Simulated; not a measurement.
# Pt4Sb8, PBE: a self-consistent calculation at fixed positions

Program: an electronic-structure code (development build), plane waves with its own PAW datasets. The cell is a known structure type with other elements put in, at an estimated volume, with no exact symmetry. It was generated, and needn't be a real material.

## Input

Lengths are in Å, energies in eV and positions fractional. Keys for the starting density, mixing and convergence are left out.

```yaml
crystal:
  lattice:
    - [6.44310974, -0.06416043, -0.03349082]
    - [-0.06416043, 6.66083155, 0.10301733]
    - [-0.03349082, 0.10301733, 6.33582046]
  atoms:
    - { symbol: Pt, position: [0.009578, 0.05991, 0.999542] }
    - { symbol: Pt, position: [0.496691, 0.989437, 0.513352] }
    - { symbol: Pt, position: [0.500797, 0.480809, 0.015211] }
    - { symbol: Pt, position: [0.992532, 0.467307, 0.478371] }
    - { symbol: Sb, position: [0.361507, 0.328223, 0.389683] }
    - { symbol: Sb, position: [0.096547, 0.572095, 0.912282] }
    - { symbol: Sb, position: [0.889078, 0.115225, 0.654691] }
    - { symbol: Sb, position: [0.5931, 0.854355, 0.130026] }
    - { symbol: Sb, position: [0.58493, 0.630523, 0.613481] }
    - { symbol: Sb, position: [0.888821, 0.375973, 0.141678] }
    - { symbol: Sb, position: [0.110773, 0.865975, 0.404155] }
    - { symbol: Sb, position: [0.384753, 0.081033, 0.904609] }
kpoints:
  mp_grid: { grid: [3, 3, 3], shift: [0.0, 0.0, 0.5] }
magnetization:
  spin_polarized: false
scf:
  occupations: { method: fermi_dirac }
hamiltonian:
  pseudopotentials: { kind: paw }
  xc: pbe
basis:
  ecutwfc: 420
```

## Result

- Free energy: -101967.6156 eV per cell, -8497.3013 eV per atom (its zero depends on the PAW datasets)
- Energy extrapolated to zero smearing: -101967.5597 eV per cell
- Valence electrons: 192
- k-points at the start of the run: 14
- Spin: not polarised

Electrons near each atom are the smooth valence density's integral over a sphere (radii in Å: Pt 1.40, Sb 1.40). The spheres may overlap, only waves up to 11 Å⁻¹ are summed, and the values aren't ionic charges.

| Atom | Electrons |
|---|---|
| Pt 1 | 17.33 |
| Pt 2 | 17.25 |
| Pt 3 | 17.04 |
| Pt 4 | 17.23 |
| Sb 5 | 13.24 |
| Sb 6 | 13.29 |
| Sb 7 | 13.39 |
| Sb 8 | 13.28 |
| Sb 9 | 13.15 |
| Sb 10 | 13.75 |
| Sb 11 | 13.13 |
| Sb 12 | 13.38 |

Long-wave Fourier components of the smooth valence density, as its integral over the cell times exp(-iG·r), in electrons:

| h k l | d, Å | Re | Im |
|---|---|---|---|
| 0 1 0 | 6.657 | 1.00 | -10.4 |
| 1 0 0 | 6.442 | 0.39 | -4.25 |
| 0 0 1 | 6.333 | 1.17 | -4.18 |
| 1 -1 0 | 4.675 | -3.73 | 9.72 |
| 0 1 1 | 4.663 | -3.72 | 1.57 |
| 1 1 0 | 4.585 | -8.64 | -16.0 |
| 1 0 -1 | 4.539 | 2.47 | 1.16 |
| 0 1 -1 | 4.518 | -2.55 | -12.6 |
| 1 0 1 | 4.494 | -0.46 | -0.74 |
| 1 -1 -1 | 3.815 | 20.2 | 1.05 |
| 1 1 1 | 3.740 | 16.1 | 2.22 |
| 1 -1 1 | 3.709 | 10.6 | 4.72 |
| 1 1 -1 | 3.689 | 16.6 | -8.99 |
| 0 2 0 | 3.329 | 45.7 | 2.61 |

This state isn't known to be the ground state.
